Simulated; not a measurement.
# VAgRb2F6, PBE +U: a self-consistent calculation at fixed positions

Program: an electronic-structure code (development build), plane waves with its own PAW datasets. The cell is a known structure type with other elements put in, at an estimated volume. It was generated, and needn't be a real material.

## Input

Lengths are in Å, energies in eV and positions fractional. Keys for the starting density, mixing and convergence are left out.

```yaml
crystal:
  lattice:
    - [0.0, 4.25399452, 4.25399452]
    - [4.25399452, 0.0, 4.25399452]
    - [4.25399452, 4.25399452, 0.0]
  atoms:
    - { symbol: V, position: [0.0, 0.0, 0.0], spin: 2.0 }
    - { symbol: Ag, position: [0.5, 0.5, 0.5] }
    - { symbol: Rb, position: [0.25, 0.25, 0.25] }
    - { symbol: Rb, position: [0.75, 0.75, 0.75] }
    - { symbol: F, position: [0.773860249, 0.226139751, 0.226139751] }
    - { symbol: F, position: [0.226139751, 0.773860249, 0.773860249] }
    - { symbol: F, position: [0.226139751, 0.773860249, 0.226139751] }
    - { symbol: F, position: [0.773860249, 0.226139751, 0.773860249] }
    - { symbol: F, position: [0.226139751, 0.226139751, 0.773860249] }
    - { symbol: F, position: [0.773860249, 0.773860249, 0.226139751] }
kpoints:
  mp_grid: { grid: [4, 4, 4], shift: [0.0, 0.0, 0.0] }
magnetization:
  spin_polarized: true
scf:
  occupations: { method: fermi_dirac, width: 0.0655 }
hamiltonian:
  pseudopotentials: { kind: paw }
  xc: pbe
  hubbard:
    projectors: all-electron-ortho-atomic
    sites: [{ species: V, l: d, u_eff: 3.82 }]
basis:
  ecutwfc: 420
```

## Result

- Free energy: -21894.0209 eV per cell, -2189.4021 eV per atom (its zero depends on the PAW datasets)
- Energy extrapolated to zero smearing: -21894.0209 eV per cell
- Valence electrons: 92
- k-points at the start of the run: 36 (the crystal's symmetry wasn't imposed)
- Spin: collinear
- Total spin moment of the cell: about 2.0 μB

Electrons near each atom are the smooth valence density's integral over a sphere (radii in Å: V 1.40, Ag 1.40, Rb 1.40, F 0.96). The spheres may overlap, only waves up to 11 Å⁻¹ are summed, and the values aren't ionic charges. The spin moments are the program's own, from other spheres that don't overlap.

| Atom | Electrons | Spin moment, μB |
|---|---|---|
| V 1 | 13.10 | 1.52 |
| Ag 2 | 17.94 | -0.01 |
| Rb 3 | 7.47 | 0.00 |
| Rb 4 | 7.47 | 0.00 |
| F 5 | 6.74 | 0.01 |
| F 6 | 6.74 | 0.01 |
| F 7 | 6.74 | 0.01 |
| F 8 | 6.74 | 0.01 |
| F 9 | 6.74 | 0.01 |
| F 10 | 6.74 | 0.01 |

Eigenvalues of the Hubbard occupation matrices (spin up; spin down):

- V 1 3d: 0.11 0.21 0.21 0.99 0.99; 0.07 0.07 0.09 0.18 0.18

Long-wave Fourier components of the smooth valence density, as its integral over the cell times exp(-iG·r), in electrons:

| h k l | d, Å | Re | Im |
|---|---|---|---|
| 0 0 1 | 4.912 | 0.22 | 0.00 |
| 0 1 0 | 4.912 | 0.22 | 0.00 |
| 1 0 0 | 4.912 | 0.24 | 0.00 |
| 1 1 1 | 4.912 | 0.22 | 0.00 |
| 0 1 1 | 4.254 | 26.6 | 0.00 |
| 1 0 1 | 4.254 | 26.6 | 0.00 |
| 1 1 0 | 4.254 | 26.6 | 0.00 |
| 0 1 -1 | 3.008 | 19.2 | 0.00 |
| 1 0 -1 | 3.008 | 19.3 | 0.00 |
| 1 1 2 | 3.008 | 19.2 | 0.00 |
| 1 2 1 | 3.008 | 19.2 | 0.00 |
| 1 -1 0 | 3.008 | 19.3 | 0.00 |
| 2 1 1 | 3.008 | 19.3 | 0.00 |
| 0 1 2 | 2.565 | -5.31 | 0.00 |

This state isn't known to be the ground state.
